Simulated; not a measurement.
# Fe2Al4O8, a composed functional: a self-consistent calculation at fixed positions

Program: an electronic-structure code (development build), plane waves with its own PAW datasets. The cell matches entry 9000939 of the Crystallography Open Database, at 0.980 times its volume per atom.

## Input

Lengths are in Å, energies in eV and positions fractional. Keys for the starting density, mixing and convergence are left out.

```yaml
crystal:
  lattice:
    - [0.0, 4.050634, 4.050634]
    - [4.050634, 0.0, 4.050634]
    - [4.050634, 4.050634, 0.0]
  atoms:
    - { symbol: Fe, position: [0.125, 0.125, 0.125] }
    - { symbol: Fe, position: [0.875, 0.875, 0.875] }
    - { symbol: Al, position: [0.5, 0.5, 0.5] }
    - { symbol: Al, position: [0.0, 0.5, 0.5] }
    - { symbol: Al, position: [0.5, 0.5, 0.0] }
    - { symbol: Al, position: [0.5, 0.0, 0.5] }
    - { symbol: O, position: [0.2633, 0.2633, 0.2633] }
    - { symbol: O, position: [0.2899, 0.7367, 0.7367] }
    - { symbol: O, position: [0.2633, 0.2633, 0.7101] }
    - { symbol: O, position: [0.7367, 0.2899, 0.7367] }
    - { symbol: O, position: [0.7101, 0.2633, 0.2633] }
    - { symbol: O, position: [0.7367, 0.7367, 0.7367] }
    - { symbol: O, position: [0.2633, 0.7101, 0.2633] }
    - { symbol: O, position: [0.7367, 0.7367, 0.2899] }
kpoints:
  mp_grid: { grid: [4, 4, 4], shift: [0.0, 0.0, 0.0] }
magnetization:
  spin_polarized: false
scf:
  occupations: { method: fermi_dirac }
  lower_state_search: "off"
hamiltonian:
  pseudopotentials: { kind: paw }
  xc: { exchange: rpbe, correlation: pbe }
basis:
  ecutwfc: 420
```

## Result

- Free energy: -15694.7226 eV per cell, -1121.0516 eV per atom (its zero depends on the PAW datasets)
- Energy extrapolated to zero smearing: -15694.4944 eV per cell
- Valence electrons: 92
- k-points at the start of the run: 8
- Spin: not polarised

Electrons near each atom are the smooth valence density's integral over a sphere (radii in Å: Fe 1.40, Al 1.40, O 0.95). The spheres may overlap, only waves up to 11 Å⁻¹ are summed, and the values aren't ionic charges.

| Atom | Electrons |
|---|---|
| Fe 1 | 16.08 |
| Fe 2 | 16.08 |
| Al 3 | 3.73 |
| Al 4 | 3.73 |
| Al 5 | 3.73 |
| Al 6 | 3.73 |
| O 7 | 5.86 |
| O 8 | 5.86 |
| O 9 | 5.86 |
| O 10 | 5.86 |
| O 11 | 5.86 |
| O 12 | 5.86 |
| O 13 | 5.86 |
| O 14 | 5.86 |

Long-wave Fourier components of the smooth valence density, as its integral over the cell times exp(-iG·r), in electrons:

| h k l | d, Å | Re | Im |
|---|---|---|---|
| 0 0 1 | 4.677 | 11.0 | 0.00 |
| 0 1 0 | 4.677 | 11.0 | 0.00 |
| 1 0 0 | 4.677 | 11.0 | 0.00 |
| 1 1 1 | 4.677 | -11.0 | 0.00 |
| 1 2 1 | 2.864 | -23.2 | 0.00 |
| 2 1 1 | 2.864 | -23.2 | 0.00 |
| 0 1 -1 | 2.864 | 23.2 | 0.00 |
| 1 0 -1 | 2.864 | 23.2 | 0.00 |
| 1 1 2 | 2.864 | -23.2 | 0.00 |
| 1 -1 0 | 2.864 | 23.2 | 0.00 |
| 0 1 2 | 2.443 | -13.1 | 0.00 |
| 0 2 1 | 2.443 | -13.1 | 0.00 |
| 1 0 2 | 2.443 | -13.1 | 0.00 |
| 1 1 -1 | 2.443 | 13.1 | 0.00 |

This state isn't known to be the ground state.
